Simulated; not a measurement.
# Ta2H8, a composed functional: a self-consistent calculation at fixed positions

Program: an electronic-structure code (development build), plane waves with its own PAW datasets. The cell is a known structure type with other elements put in, at an estimated volume. It was generated, and needn't be a real material.

## Input

Lengths are in Å, energies in eV and positions fractional. Keys for the starting density, mixing and convergence are left out.

```yaml
crystal:
  lattice:
    - [4.228779, 0.0, 0.0]
    - [0.0, 4.228779, 0.0]
    - [0.0, 0.0, 4.420288]
  atoms:
    - { symbol: Ta, position: [0.0, 0.0, 0.2245] }
    - { symbol: Ta, position: [0.0, 0.0, 0.7245] }
    - { symbol: H, position: [0.144, 0.328, 0.0] }
    - { symbol: H, position: [0.672, 0.144, 0.0] }
    - { symbol: H, position: [0.856, 0.672, 0.0] }
    - { symbol: H, position: [0.328, 0.856, 0.0] }
    - { symbol: H, position: [0.856, 0.328, 0.5] }
    - { symbol: H, position: [0.328, 0.144, 0.5] }
    - { symbol: H, position: [0.144, 0.672, 0.5] }
    - { symbol: H, position: [0.672, 0.856, 0.5] }
kpoints:
  mp_grid: { grid: [3, 3, 3], shift: [0, 0, 0] }
magnetization:
  spin_polarized: false
scf:
  occupations: { method: fermi_dirac }
hamiltonian:
  pseudopotentials: { kind: paw }
  xc:
    exchange: pbe
    correlation: pbe
    exx: { coeff: 0.124, omega: 0.103 }
basis:
  ecutwfc: 420
```

## Result

The hybrid ran on the mesh above. Its free energy and density were then corrected to a 4×4×4 mesh, by adding the change that a PBE run showed between the two meshes.

- Free energy: -19986.4213 eV per cell, -1998.6421 eV per atom (its zero depends on the PAW datasets)
- Valence electrons: 34
- k-points at the start of the run: 6
- Spin: not polarised

Electrons near each atom are the smooth valence density's integral over a sphere (radii in Å: Ta 1.40, H 0.66). The spheres may overlap, only waves up to 11 Å⁻¹ are summed, and the values aren't ionic charges.

| Atom | Electrons |
|---|---|
| Ta 1 | 12.35 |
| Ta 2 | 12.35 |
| H 3 | 0.72 |
| H 4 | 0.72 |
| H 5 | 0.72 |
| H 6 | 0.72 |
| H 7 | 0.72 |
| H 8 | 0.72 |
| H 9 | 0.72 |
| H 10 | 0.72 |

Long-wave Fourier components of the smooth valence density, as its integral over the cell times exp(-iG·r), in electrons:

| h k l | d, Å | Re | Im |
|---|---|---|---|
| 0 1 0 | 4.229 | 18.5 | 0.00 |
| 1 0 0 | 4.229 | 18.5 | 0.00 |
| 1 1 0 | 2.990 | 11.8 | 0.00 |
| 1 -1 0 | 2.990 | 11.8 | 0.00 |
| 0 0 2 | 2.210 | -3.05 | -2.55 |
| 0 2 0 | 2.114 | 6.35 | 0.00 |
| 2 0 0 | 2.114 | 6.35 | 0.00 |
| 0 1 2 | 1.959 | -5.54 | -2.01 |
| 0 1 -2 | 1.959 | -5.54 | 2.01 |
| 1 0 2 | 1.959 | -5.54 | -2.01 |
| 1 0 -2 | 1.959 | -5.54 | 2.01 |
| 1 2 0 | 1.891 | 5.85 | 0.00 |
| 1 -2 0 | 1.891 | 5.85 | 0.00 |
| 2 1 0 | 1.891 | 5.85 | 0.00 |

This state isn't known to be the ground state.
